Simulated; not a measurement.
# Fe4Si2O8, PBE: a self-consistent calculation at fixed positions

Program: an electronic-structure code (development build), plane waves with its own PAW datasets. The cell is strained, with displaced atoms. It was generated, and needn't be a real material.

## Input

Lengths are in Å, energies in eV and positions fractional. Keys for the starting density, mixing and convergence are left out.

```yaml
crystal:
  lattice:
    - [-0.015766, 4.20837, 4.096423]
    - [4.195715, -0.035319, 4.115977]
    - [4.154794, 4.187003, 0.005601]
  atoms:
    - { symbol: Fe, position: [0.598022, 0.625124, 0.629283] }
    - { symbol: Fe, position: [0.098152, 0.636086, 0.620131] }
    - { symbol: Fe, position: [0.630091, 0.624848, 0.13066] }
    - { symbol: Fe, position: [0.628065, 0.119007, 0.596852] }
    - { symbol: Si, position: [0.987248, 0.001892, 0.030571] }
    - { symbol: Si, position: [0.24801, 0.242881, 0.254993] }
    - { symbol: O, position: [0.339165, 0.373617, 0.358624] }
    - { symbol: O, position: [0.313198, 0.896604, 0.894032] }
    - { symbol: O, position: [0.344825, 0.399482, 0.922081] }
    - { symbol: O, position: [0.862788, 0.3328, 0.891354] }
    - { symbol: O, position: [0.90565, 0.391933, 0.362499] }
    - { symbol: O, position: [0.895557, 0.815399, 0.902603] }
    - { symbol: O, position: [0.346325, 0.890346, 0.399992] }
    - { symbol: O, position: [0.88632, 0.868668, 0.352066] }
kpoints:
  mp_grid: { grid: [4, 4, 4], shift: [0.0, 0.5, 0.5] }
magnetization:
  spin_polarized: false
scf:
  occupations: { method: fermi_dirac }
  lower_state_search: "off"
hamiltonian:
  pseudopotentials: { kind: paw }
  xc: pbe
basis:
  ecutwfc: 420
```

## Result

- Free energy: -23728.2381 eV per cell, -1694.8741 eV per atom (its zero depends on the PAW datasets)
- Energy extrapolated to zero smearing: -23727.8862 eV per cell
- Valence electrons: 120
- k-points at the start of the run: 32
- Spin: not polarised

Electrons near each atom are the smooth valence density's integral over a sphere (radii in Å: Fe 1.40, Si 1.40, O 0.95). The spheres may overlap, only waves up to 11 Å⁻¹ are summed, and the values aren't ionic charges.

| Atom | Electrons |
|---|---|
| Fe 1 | 15.64 |
| Fe 2 | 15.72 |
| Fe 3 | 15.64 |
| Fe 4 | 15.28 |
| Si 5 | 6.94 |
| Si 6 | 7.08 |
| O 7 | 5.83 |
| O 8 | 5.81 |
| O 9 | 5.80 |
| O 10 | 5.78 |
| O 11 | 5.76 |
| O 12 | 5.67 |
| O 13 | 5.75 |
| O 14 | 5.89 |

Long-wave Fourier components of the smooth valence density, as the integral over the cell of the density times exp(-iG·r), in electrons:

| h k l | d, Å | Re | Im |
|---|---|---|---|
| 0 1 0 | 4.848 | -16.9 | 18.6 |
| 1 0 0 | 4.817 | -11.4 | 13.3 |
| 1 1 1 | 4.794 | -11.1 | -13.4 |
| 0 0 1 | 4.785 | -16.1 | 11.2 |
| 1 0 1 | 4.215 | 2.71 | -0.49 |
| 0 1 1 | 4.183 | -5.21 | -0.01 |
| 1 1 0 | 4.103 | -0.28 | 0.59 |
| 1 -1 0 | 2.989 | 1.89 | -2.84 |
| 1 1 2 | 2.949 | 2.03 | 4.26 |
| 0 1 -1 | 2.945 | 1.34 | -0.59 |
| 1 2 1 | 2.938 | 2.80 | -11.8 |
| 2 1 1 | 2.935 | 4.01 | -6.86 |
| 1 0 -1 | 2.920 | 2.30 | -0.51 |
| 1 -1 1 | 2.547 | 18.4 | -16.4 |

This state isn't known to be the ground state. Spin polarisation was switched off, and a magnetic state may lie much lower.
